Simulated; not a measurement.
# Gd2, r2SCAN: a self-consistent calculation at fixed positions

Program: an electronic-structure code (development build), plane waves with its own PAW datasets. The system is an isolated atom, molecule or cluster in a periodic box.

## Input

Lengths are in Å, energies in eV and positions fractional. Keys for the starting density, mixing and convergence are left out.

```yaml
crystal:
  lattice:
    - [10.165141, 0.0, 0.0]
    - [0.0, 12.141237, 0.0]
    - [0.0, 0.0, 13.229005]
  atoms:
    - { symbol: Gd, position: [0.270752, 0.406111, 0.409602] }
    - { symbol: Gd, position: [0.301394, 0.533685, 0.171638] }
kpoints:
  mp_grid: { grid: [1, 1, 1], shift: [0.0, 0.0, 0.0] }
magnetization:
  spin_polarized: false
scf:
  occupations: { method: gaussian, width: 0.0236 }
hamiltonian:
  pseudopotentials: { kind: paw }
  xc: r2scan
basis:
  ecutwfc: 500
```

## Result

- Free energy: -18671.5225 eV per cell, -9335.7612 eV per atom (its zero depends on the PAW datasets)
- Energy extrapolated to zero smearing: -18671.5225 eV per cell
- Valence electrons: 36
- k-points at the start of the run: 1
- Spin: not polarised

Electrons near each atom are the smooth valence density's integral over a sphere (radii in Å: Gd 1.40). The spheres may overlap, only waves up to 11 Å⁻¹ are summed, and the values aren't ionic charges.

| Atom | Electrons |
|---|---|
| Gd 1 | 15.75 |
| Gd 2 | 15.75 |

Long-wave Fourier components of the smooth valence density, as its integral over the cell times exp(-iG·r), in electrons:

| h k l | d, Å | Re | Im |
|---|---|---|---|
| 0 0 1 | 13.229 | -6.38 | -24.5 |
| 0 1 0 | 12.141 | -31.0 | -5.94 |
| 1 0 0 | 10.165 | -7.53 | -32.6 |
| 0 1 1 | 8.945 | 2.05 | 31.1 |
| 0 1 -1 | 8.945 | 5.78 | -12.1 |
| 1 0 1 | 8.060 | -22.9 | 12.0 |
| 1 0 -1 | 8.060 | 21.5 | 0.62 |
| 1 1 0 | 7.794 | 1.06 | 28.3 |
| 1 -1 0 | 7.794 | 12.4 | 28.2 |
| 1 1 1 | 6.715 | 29.0 | -8.74 |
| 1 1 -1 | 6.715 | -9.77 | -2.16 |
| 1 -1 1 | 6.715 | 12.1 | -9.62 |
| 1 -1 -1 | 6.715 | -27.9 | 4.51 |
| 0 0 2 | 6.614 | -2.02 | 1.13 |

This state isn't known to be the ground state.
